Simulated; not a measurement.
# Ca8Sc4, revPBE: a self-consistent calculation at fixed positions

Program: an electronic-structure code (development build), plane waves with its own PAW datasets. The cell is a known structure type with other elements put in, then strained and with its atoms displaced. It was generated, and needn't be a real material.

## Input

Lengths are in Å, energies in eV and positions fractional. Keys for the starting density, mixing and convergence are left out.

```yaml
crystal:
  lattice:
    - [5.978028, -0.153091, 0.055081]
    - [-3.121595, 5.15813, -0.02217]
    - [0.089785, 0.010109, 9.868435]
  atoms:
    - { symbol: Ca, position: [0.005648, 0.998914, 0.001892] }
    - { symbol: Ca, position: [0.997852, 0.997628, 0.501874] }
    - { symbol: Sc, position: [0.33397, 0.657902, 0.066221] }
    - { symbol: Sc, position: [0.655449, 0.321567, 0.565661] }
    - { symbol: Sc, position: [0.340676, 0.670477, 0.439402] }
    - { symbol: Sc, position: [0.668738, 0.329283, 0.939499] }
    - { symbol: Ca, position: [0.827637, 0.663016, 0.249234] }
    - { symbol: Ca, position: [0.16423, 0.831712, 0.750873] }
    - { symbol: Ca, position: [0.319583, 0.170042, 0.25699] }
    - { symbol: Ca, position: [0.171896, 0.342003, 0.753883] }
    - { symbol: Ca, position: [0.834086, 0.161849, 0.244937] }
    - { symbol: Ca, position: [0.654777, 0.814009, 0.754852] }
kpoints:
  mp_grid: { grid: [4, 4, 2], shift: [0.5, 0.0, 0.5] }
magnetization:
  spin_polarized: false
scf:
  occupations: { method: fermi_dirac }
  lower_state_search: "off"
hamiltonian:
  pseudopotentials: { kind: paw }
  xc: revpbe
basis:
  ecutwfc: 420
```

## Result

- Free energy: -23104.1447 eV per cell, -1925.3454 eV per atom (its zero depends on the PAW datasets)
- Energy extrapolated to zero smearing: -23103.7769 eV per cell
- Valence electrons: 124
- k-points at the start of the run: 16
- Spin: not polarised

Electrons near each atom are the smooth valence density's integral over a sphere (radii in Å: Ca 1.40, Sc 1.40). The spheres may overlap, only waves up to 11 Å⁻¹ are summed, and the values aren't ionic charges.

| Atom | Electrons |
|---|---|
| Ca 1 | 8.75 |
| Ca 2 | 8.73 |
| Sc 3 | 9.37 |
| Sc 4 | 9.36 |
| Sc 5 | 9.36 |
| Sc 6 | 9.36 |
| Ca 7 | 8.76 |
| Ca 8 | 8.74 |
| Ca 9 | 8.78 |
| Ca 10 | 8.76 |
| Ca 11 | 8.75 |
| Ca 12 | 8.76 |

Long-wave Fourier components of the smooth valence density, as its integral over the cell times exp(-iG·r), in electrons:

| h k l | d, Å | Re | Im |
|---|---|---|---|
| 0 0 1 | 9.867 | 0.49 | -0.03 |
| 1 -1 0 | 5.267 | 7.66 | 0.73 |
| 0 1 0 | 5.077 | 5.10 | 0.24 |
| 1 0 0 | 5.035 | 4.87 | -0.80 |
| 0 0 2 | 4.934 | -6.69 | -0.14 |
| 1 -1 1 | 4.676 | -1.04 | -0.60 |
| 1 -1 -1 | 4.619 | 0.86 | 1.68 |
| 0 1 1 | 4.519 | -3.20 | -0.92 |
| 1 0 1 | 4.516 | 3.15 | -0.46 |
| 0 1 -1 | 4.509 | 1.43 | 0.54 |
| 1 0 -1 | 4.454 | -0.98 | 1.48 |
| 1 -1 2 | 3.628 | -4.34 | 0.10 |
| 1 -1 -2 | 3.575 | -4.78 | -0.95 |
| 1 0 2 | 3.554 | -3.39 | 0.06 |

This state isn't known to be the ground state.
